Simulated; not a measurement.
# Ag2AsKO4, BLYP: a self-consistent calculation at fixed positions

Program: an electronic-structure code (development build), plane waves with its own PAW datasets. The cell is strained, with displaced atoms. It was generated, and needn't be a real material.

## Input

Lengths are in Å, energies in eV and positions fractional. Keys for the starting density, mixing and convergence are left out.

```yaml
crystal:
  lattice:
    - [-2.826797, 2.859312, 3.345473]
    - [2.853048, -3.046649, 3.523522]
    - [2.789662, 3.009513, -3.501639]
  atoms:
    - { symbol: Ag, position: [0.185793, 0.73881, 0.489991] }
    - { symbol: Ag, position: [0.685388, 0.231459, 0.451931] }
    - { symbol: As, position: [0.000549, 0.016245, 0.055824] }
    - { symbol: K, position: [0.483882, 0.487217, 0.999786] }
    - { symbol: O, position: [0.037941, 0.643858, 0.969177] }
    - { symbol: O, position: [0.295134, 0.319755, 0.329861] }
    - { symbol: O, position: [0.677842, 0.033549, 0.976898] }
    - { symbol: O, position: [0.943313, 0.945511, 0.652623] }
kpoints:
  mp_grid: { grid: [4, 4, 5], shift: [0.5, 0.5, 0.0] }
magnetization:
  spin_polarized: false
scf:
  occupations: { method: fermi_dirac }
  lower_state_search: "off"
hamiltonian:
  pseudopotentials: { kind: paw }
  xc: blyp
basis:
  ecutwfc: 420
```

## Result

- Free energy: -23894.5575 eV per cell, -2986.8197 eV per atom (its zero depends on the PAW datasets)
- Energy extrapolated to zero smearing: -23894.5527 eV per cell
- Valence electrons: 86
- k-points at the start of the run: 40
- Spin: not polarised

Electrons near each atom are the smooth valence density's integral over a sphere (radii in Å: Ag 1.40, As 1.40, K 1.40, O 0.95). The spheres may overlap, only waves up to 11 Å⁻¹ are summed, and the values aren't ionic charges.

| Atom | Electrons |
|---|---|
| Ag 1 | 18.15 |
| Ag 2 | 18.11 |
| As 3 | 16.71 |
| K 4 | 7.91 |
| O 5 | 5.58 |
| O 6 | 5.98 |
| O 7 | 5.85 |
| O 8 | 5.66 |

Long-wave Fourier components of the smooth valence density, as its integral over the cell times exp(-iG·r), in electrons:

| h k l | d, Å | Re | Im |
|---|---|---|---|
| 0 1 -1 | 4.580 | 14.4 | 0.16 |
| 0 1 0 | 4.373 | 10.6 | -1.55 |
| 1 0 0 | 4.343 | 11.6 | -0.39 |
| 1 0 -1 | 4.343 | 8.01 | 1.31 |
| 1 -1 0 | 4.091 | -7.84 | -6.21 |
| 0 0 1 | 4.040 | -7.45 | -7.80 |
| 1 1 -1 | 3.431 | -12.4 | -5.02 |
| 1 -1 1 | 2.931 | 25.9 | 8.66 |
| 1 -1 -1 | 2.821 | 26.1 | 8.86 |
| 0 2 -1 | 2.686 | 37.2 | -11.9 |
| 1 1 -2 | 2.657 | 34.6 | 20.3 |
| 2 0 -1 | 2.575 | 31.0 | 3.70 |
| 1 1 0 | 2.575 | 30.1 | 23.3 |
| 1 -2 1 | 2.486 | 1.66 | 8.34 |

This state isn't known to be the ground state.
